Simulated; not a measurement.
# N3O6CdCs, r2SCAN: a self-consistent calculation at fixed positions

Program: an electronic-structure code (development build), plane waves with its own PAW datasets. The cell is strained, with displaced atoms. It was generated, and needn't be a real material.

## Input

Lengths are in Å, energies in eV and positions fractional. Keys for the starting density, mixing and convergence are left out.

```yaml
crystal:
  lattice:
    - [3.763798, 2.143711, 3.056354]
    - [-3.725151, 2.161877, 2.995852]
    - [0.035056, -4.446042, 3.125948]
  atoms:
    - { symbol: "N", position: [0.03236, 0.057421, 0.484041] }
    - { symbol: "N", position: [0.48592, 0.054986, 0.103049] }
    - { symbol: "N", position: [0.08705, 0.49903, 0.049552] }
    - { symbol: O, position: [0.892504, 0.009384, 0.642903] }
    - { symbol: O, position: [0.574647, 0.870342, 0.008032] }
    - { symbol: O, position: [0.984043, 0.594147, 0.859612] }
    - { symbol: Cd, position: [0.012323, 0.019217, 0.013078] }
    - { symbol: O, position: [0.247645, 0.072589, 0.562257] }
    - { symbol: O, position: [0.569087, 0.237713, 0.056079] }
    - { symbol: O, position: [0.084624, 0.581456, 0.267543] }
    - { symbol: Cs, position: [0.579778, 0.539271, 0.546319] }
kpoints:
  mp_grid: { grid: [4, 4, 4], shift: [0.0, 0.0, 0.5] }
magnetization:
  spin_polarized: false
scf:
  occupations: { method: gaussian, width: 0.0221 }
  lower_state_search: "off"
hamiltonian:
  pseudopotentials: { kind: paw }
  xc: r2scan
basis:
  ecutwfc: 500
```

## Result

- Free energy: -18508.5447 eV per cell, -1682.5950 eV per atom (its zero depends on the PAW datasets)
- Energy extrapolated to zero smearing: -18508.5447 eV per cell
- Valence electrons: 80
- k-points at the start of the run: 32
- Spin: not polarised

Electrons near each atom are the smooth valence density's integral over a sphere (radii in Å: N 1.02, O 0.95, Cd 1.40, Cs 1.40). The spheres may overlap, only waves up to 11 Å⁻¹ are summed, and the values aren't ionic charges.

| Atom | Electrons |
|---|---|
| N 1 | 6.51 |
| N 2 | 7.05 |
| N 3 | 5.91 |
| O 4 | 6.25 |
| O 5 | 6.17 |
| O 6 | 5.93 |
| Cd 7 | 18.63 |
| O 8 | 6.06 |
| O 9 | 6.42 |
| O 10 | 5.94 |
| Cs 11 | 6.72 |

Long-wave Fourier components of the smooth valence density, as its integral over the cell times exp(-iG·r), in electrons:

| h k l | d, Å | Re | Im |
|---|---|---|---|
| 0 0 1 | 5.434 | 19.5 | -1.00 |
| 1 0 0 | 5.301 | 19.8 | -1.43 |
| 0 1 0 | 5.246 | 20.1 | -2.05 |
| 1 0 1 | 3.805 | 2.67 | 5.77 |
| 0 1 -1 | 3.799 | 11.1 | -2.49 |
| 1 0 -1 | 3.785 | 11.3 | -0.01 |
| 0 1 1 | 3.750 | 7.78 | 2.58 |
| 1 -1 0 | 3.744 | 10.2 | -3.10 |
| 1 1 0 | 3.713 | 6.49 | 2.69 |
| 1 -1 1 | 3.102 | -5.71 | 9.95 |
| 1 1 -1 | 3.074 | -6.03 | 5.61 |
| 1 -1 -1 | 3.064 | -6.14 | -5.60 |
| 1 1 1 | 3.058 | 2.18 | 11.3 |
| 0 0 2 | 2.717 | 24.5 | -12.1 |

This state isn't known to be the ground state.
